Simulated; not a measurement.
# FeS2Li, PBE: a self-consistent calculation at fixed positions

Program: an electronic-structure code (development build), plane waves with its own PAW datasets. The cell is a known structure type with other elements put in, at an estimated volume. It was generated, and needn't be a real material.

## Input

Lengths are in Å, energies in eV and positions fractional. Keys for the starting density, mixing and convergence are left out.

```yaml
crystal:
  lattice:
    - [1.70106075, 2.94632091, 0.0]
    - [-1.70106075, 2.94632091, 0.0]
    - [0.0, 0.0, 6.0861464]
  atoms:
    - { symbol: Fe, position: [0.0, 0.0, 0.0] }
    - { symbol: S, position: [0.33333, 0.33334, 0.238] }
    - { symbol: S, position: [0.66667, 0.66666, 0.762] }
    - { symbol: Li, position: [0.0, 0.0, 0.5] }
kpoints:
  mp_grid: { grid: [6, 6, 3], shift: [0.0, 0.0, 0.5] }
magnetization:
  spin_polarized: false
scf:
  occupations: { method: fermi_dirac }
  lower_state_search: "off"
hamiltonian:
  pseudopotentials: { kind: paw }
  xc: pbe
basis:
  ecutwfc: 420
```

## Result

- Free energy: -6491.5663 eV per cell, -1622.8916 eV per atom (its zero depends on the PAW datasets)
- Energy extrapolated to zero smearing: -6491.4665 eV per cell
- Valence electrons: 31
- k-points at the start of the run: 17
- Spin: not polarised

Electrons near each atom are the smooth valence density's integral over a sphere (radii in Å: Fe 1.40, S 1.32, Li 1.40). The spheres may overlap, only waves up to 11 Å⁻¹ are summed, and the values aren't ionic charges.

| Atom | Electrons |
|---|---|
| Fe 1 | 15.58 |
| S 2 | 5.32 |
| S 3 | 5.32 |
| Li 4 | 2.89 |

Long-wave Fourier components of the smooth valence density, as its integral over the cell times exp(-iG·r), in electrons:

| h k l | d, Å | Re | Im |
|---|---|---|---|
| 0 0 1 | 6.086 | 12.8 | 0.00 |
| 0 0 2 | 3.043 | 8.03 | 0.00 |
| 0 1 0 | 2.946 | 10.6 | 0.00 |
| 1 0 0 | 2.946 | 10.6 | 0.00 |
| 1 1 0 | 2.946 | 10.6 | 0.00 |
| 0 1 1 | 2.652 | 5.14 | 0.00 |
| 0 1 -1 | 2.652 | 12.2 | 0.00 |
| 1 0 1 | 2.652 | 5.14 | 0.00 |
| 1 0 -1 | 2.652 | 12.2 | 0.00 |
| 1 1 1 | 2.652 | 12.2 | 0.00 |
| 1 1 -1 | 2.652 | 5.14 | 0.00 |
| 0 1 2 | 2.117 | 11.1 | 0.00 |
| 0 1 -2 | 2.117 | 11.5 | 0.00 |
| 1 0 2 | 2.117 | 11.1 | 0.00 |

This state isn't known to be the ground state.
